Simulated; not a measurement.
# SmTlGa3, PBE +U with spin-orbit coupling: a self-consistent calculation at fixed positions

Program: an electronic-structure code (development build), plane waves with its own PAW datasets. The cell is a known structure type with other elements put in, then strained and with its atoms displaced. It was generated, and needn't be a real material.

## Input

Lengths are in Å, energies in eV and positions fractional. Keys for the starting density, mixing and convergence are left out.

```yaml
crystal:
  lattice:
    - [0.011884, 4.318017, 0.132626]
    - [4.355612, 0.011884, 0.036796]
    - [2.13688, 1.996022, -5.41539]
  atoms:
    - { symbol: Sm, position: [0.131892, 0.128168, 0.679801], spin: 5, spin_axis: [0.34721, 0.32432, -0.87992] }
    - { symbol: Tl, position: [0.472788, 0.59976, 0.952175] }
    - { symbol: Ga, position: [0.861448, 0.436613, 0.204651] }
    - { symbol: Ga, position: [0.399945, 0.94505, 0.208766] }
    - { symbol: Ga, position: [0.767172, 0.781955, 0.502899] }
kpoints:
  mp_grid: { grid: [5, 5, 4], shift: [0.5, 0.5, 0.0] }
magnetization:
  noncollinear: true
  spin_orbit: true
scf:
  occupations: { method: gaussian, width: 0.0637 }
hamiltonian:
  pseudopotentials: { kind: paw_fr }
  xc: pbe
  hubbard:
    projectors: all-electron-ortho-atomic
    sites: [{ species: Sm, l: f, u_eff: 3.54 }]
basis:
  ecutwfc: 420
```

## Result

- Free energy: -31082.0864 eV per cell, -6216.4173 eV per atom (its zero depends on the PAW datasets)
- Energy extrapolated to zero smearing: -31082.0849 eV per cell
- Valence electrons: 68
- k-points at the start of the run: 100
- Spin: spinor wavefunctions
- Total spin moment of the cell: about (-1.0, -1.0, -5.8) μB

Electrons near each atom are the smooth valence density's integral over a sphere (radii in Å: Sm 1.40, Tl 1.40, Ga 1.40). The spheres may overlap, only waves up to 11 Å⁻¹ are summed, and the values aren't ionic charges. The spin moments are the program's own, under a smooth weight round each atom that overlaps its neighbours', so an atom can show some of a neighbour's spin and they needn't add up to the total.

| Atom | Electrons | Spin moment (x, y, z), μB |
|---|---|---|
| Sm 1 | 13.87 | -0.96, -0.93, -5.26 |
| Tl 2 | 11.79 | 0.00, 0.00, 0.00 |
| Ga 3 | 12.13 | 0.00, 0.00, 0.01 |
| Ga 4 | 12.16 | 0.00, 0.00, 0.01 |
| Ga 5 | 12.21 | 0.00, 0.00, 0.00 |

Eigenvalues of the Hubbard occupation matrices (spin and orbital together):

- Sm 1 4f: 0.00 0.00 0.00 0.00 0.00 0.00 0.00 0.01 0.96 0.98 0.98 0.99 0.99 0.99

Long-wave Fourier components of the smooth valence density, as its integral over the cell times exp(-iG·r), in electrons:

| h k l | d, Å | Re | Im |
|---|---|---|---|
| 0 0 1 | 5.492 | -0.81 | -7.01 |
| 1 0 0 | 4.100 | -1.94 | 2.50 |
| 0 1 0 | 4.072 | 2.74 | 7.06 |
| 0 1 1 | 4.026 | -7.52 | 2.53 |
| 1 0 1 | 3.933 | -3.60 | -1.85 |
| 1 1 1 | 3.071 | 6.11 | 2.49 |
| 1 -1 0 | 3.057 | 5.95 | -1.10 |
| 1 0 -1 | 2.879 | -17.2 | -11.4 |
| 0 1 -1 | 2.826 | -13.1 | -6.10 |
| 0 1 2 | 2.780 | -13.1 | 8.53 |
| 1 1 0 | 2.746 | -10.6 | -23.6 |
| 0 0 2 | 2.746 | -6.05 | -11.9 |
| 1 0 2 | 2.710 | -8.65 | 3.09 |
| 1 -1 -1 | 2.708 | -4.87 | -22.1 |

This state isn't known to be the ground state. An open f shell has many self-consistent states, and a run often ends in a higher one.
